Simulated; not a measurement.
# O8CoH2Li2, a composed functional: a self-consistent calculation at fixed positions

Program: an electronic-structure code (development build), plane waves with its own PAW datasets. The cell is a known structure type with other elements put in, then strained and with its atoms displaced. It was generated, and needn't be a real material.

## Input

Lengths are in Å, energies in eV and positions fractional. Keys for the starting density, mixing and convergence are left out.

```yaml
crystal:
  lattice:
    - [4.47804, 0.002367, 0.044125]
    - [2.208704, 4.658547, 0.041606]
    - [-0.086486, 2.055528, 5.008256]
  atoms:
    - { symbol: O, position: [0.032394, 0.23082, 0.924302] }
    - { symbol: O, position: [0.971586, 0.759118, 0.070395] }
    - { symbol: Co, position: [0.502017, 0.998488, 0.996162] }
    - { symbol: H, position: [0.729731, 0.538905, 0.670908] }
    - { symbol: H, position: [0.270083, 0.464914, 0.338818] }
    - { symbol: O, position: [0.52835, 0.285953, 0.670725] }
    - { symbol: O, position: [0.446413, 0.730334, 0.336573] }
    - { symbol: O, position: [0.952219, 0.718469, 0.542061] }
    - { symbol: O, position: [0.049626, 0.273713, 0.460808] }
    - { symbol: O, position: [0.491881, 0.743603, 0.810603] }
    - { symbol: O, position: [0.51596, 0.245862, 0.191756] }
    - { symbol: Li, position: [0.986454, 0.074129, 0.261623] }
    - { symbol: Li, position: [0.020657, 0.934093, 0.745369] }
kpoints:
  mp_grid: { grid: [5, 4, 4], shift: [0.5, 0.5, 0.0] }
magnetization:
  spin_polarized: false
scf:
  occupations: { method: fermi_dirac }
  lower_state_search: "off"
hamiltonian:
  pseudopotentials: { kind: paw }
  xc: { exchange: pbe, correlation: none }
basis:
  ecutwfc: 420
```

## Result

- Free energy: -9984.1615 eV per cell, -768.0124 eV per atom (its zero depends on the PAW datasets)
- Energy extrapolated to zero smearing: -9983.9233 eV per cell
- Valence electrons: 73
- k-points at the start of the run: 40
- Spin: not polarised

Electrons near each atom are the smooth valence density's integral over a sphere (radii in Å: O 0.95, Co 1.39, H 0.66, Li 1.40). The spheres may overlap, only waves up to 11 Å⁻¹ are summed, and the values aren't ionic charges.

| Atom | Electrons |
|---|---|
| O 1 | 5.46 |
| O 2 | 5.45 |
| Co 3 | 17.64 |
| H 4 | 0.41 |
| H 5 | 0.39 |
| O 6 | 5.36 |
| O 7 | 5.35 |
| O 8 | 5.28 |
| O 9 | 5.30 |
| O 10 | 5.40 |
| O 11 | 5.38 |
| Li 12 | 4.70 |
| Li 13 | 4.67 |

Long-wave Fourier components of the smooth valence density, as its integral over the cell times exp(-iG·r), in electrons:

| h k l | d, Å | Re | Im |
|---|---|---|---|
| 0 0 1 | 5.000 | 11.7 | 0.72 |
| 0 1 0 | 4.301 | 14.3 | 0.11 |
| 0 1 1 | 4.139 | 16.7 | -0.14 |
| 1 0 0 | 3.978 | -9.88 | -0.62 |
| 1 1 0 | 3.966 | -10.5 | -0.16 |
| 1 0 -1 | 3.431 | -10.7 | 1.01 |
| 1 1 1 | 3.407 | -8.60 | -0.09 |
| 1 1 -1 | 2.875 | -13.3 | 0.58 |
| 1 0 1 | 2.869 | -13.0 | 0.23 |
| 0 1 -1 | 2.776 | 15.6 | 0.39 |
| 0 1 2 | 2.647 | 7.02 | 1.75 |
| 1 -1 -1 | 2.524 | -10.9 | -1.10 |
| 1 2 1 | 2.508 | -11.6 | -0.24 |
| 0 0 2 | 2.500 | 9.13 | 1.04 |

This state isn't known to be the ground state.
